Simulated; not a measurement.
# S4GeP, r2SCAN: a self-consistent calculation at fixed positions

Program: an electronic-structure code (development build), plane waves with its own PAW datasets. The cell is a known structure type with other elements put in, then strained and with its atoms displaced. It was generated, and needn't be a real material.

## Input

Lengths are in Å, energies in eV and positions fractional. Keys for the starting density, mixing and convergence are left out.

```yaml
crystal:
  lattice:
    - [-0.000801, 5.542554, 0.015628]
    - [5.931646, -0.000855, -0.000349]
    - [2.965704, 2.757395, -4.77954]
  atoms:
    - { symbol: S, position: [0.381305, 0.306416, 0.773209] }
    - { symbol: S, position: [0.826971, 0.933928, 0.759099] }
    - { symbol: S, position: [0.660062, 0.06603, 0.203151] }
    - { symbol: S, position: [0.156851, 0.673177, 0.237364] }
    - { symbol: Ge, position: [0.486536, 0.993634, 0.041954] }
    - { symbol: P, position: [0.032634, 0.002141, 0.986308] }
kpoints:
  mp_grid: { grid: [4, 4, 4], shift: [0.0, 0.0, 0.0] }
magnetization:
  spin_polarized: false
scf:
  occupations: { method: fermi_dirac }
  lower_state_search: "off"
hamiltonian:
  pseudopotentials: { kind: paw }
  xc: r2scan
basis:
  ecutwfc: 500
```

## Result

- Free energy: -8683.2133 eV per cell, -1447.2022 eV per atom (its zero depends on the PAW datasets)
- Energy extrapolated to zero smearing: -8683.1731 eV per cell
- Valence electrons: 43
- k-points at the start of the run: 36
- Spin: not polarised

Electrons near each atom are the smooth valence density's integral over a sphere (radii in Å: S 1.32, Ge 1.40, P 1.39). The spheres may overlap, only waves up to 11 Å⁻¹ are summed, and the values aren't ionic charges.

| Atom | Electrons |
|---|---|
| S 1 | 5.57 |
| S 2 | 5.42 |
| S 3 | 5.97 |
| S 4 | 5.52 |
| Ge 5 | 14.50 |
| P 6 | 5.12 |

Long-wave Fourier components of the smooth valence density, as its integral over the cell times exp(-iG·r), in electrons:

| h k l | d, Å | Re | Im |
|---|---|---|---|
| 0 1 1 | 5.043 | 20.4 | -2.30 |
| 0 1 0 | 5.042 | 19.7 | 0.26 |
| 1 0 0 | 4.809 | -9.62 | -0.60 |
| 0 0 1 | 4.787 | 16.9 | -2.54 |
| 1 0 1 | 4.785 | -10.3 | 1.01 |
| 1 -1 0 | 4.050 | -9.03 | 1.40 |
| 1 1 1 | 4.049 | -8.88 | 0.78 |
| 1 -1 -1 | 3.099 | -8.74 | -12.6 |
| 1 1 0 | 3.098 | -8.00 | 8.88 |
| 1 -1 1 | 3.086 | -7.49 | 11.7 |
| 1 1 2 | 3.085 | -6.58 | -6.27 |
| 0 2 1 | 2.966 | 4.15 | -2.36 |
| 0 1 2 | 2.811 | 7.85 | -5.22 |
| 0 1 -1 | 2.810 | 8.36 | 1.96 |

This state isn't known to be the ground state.
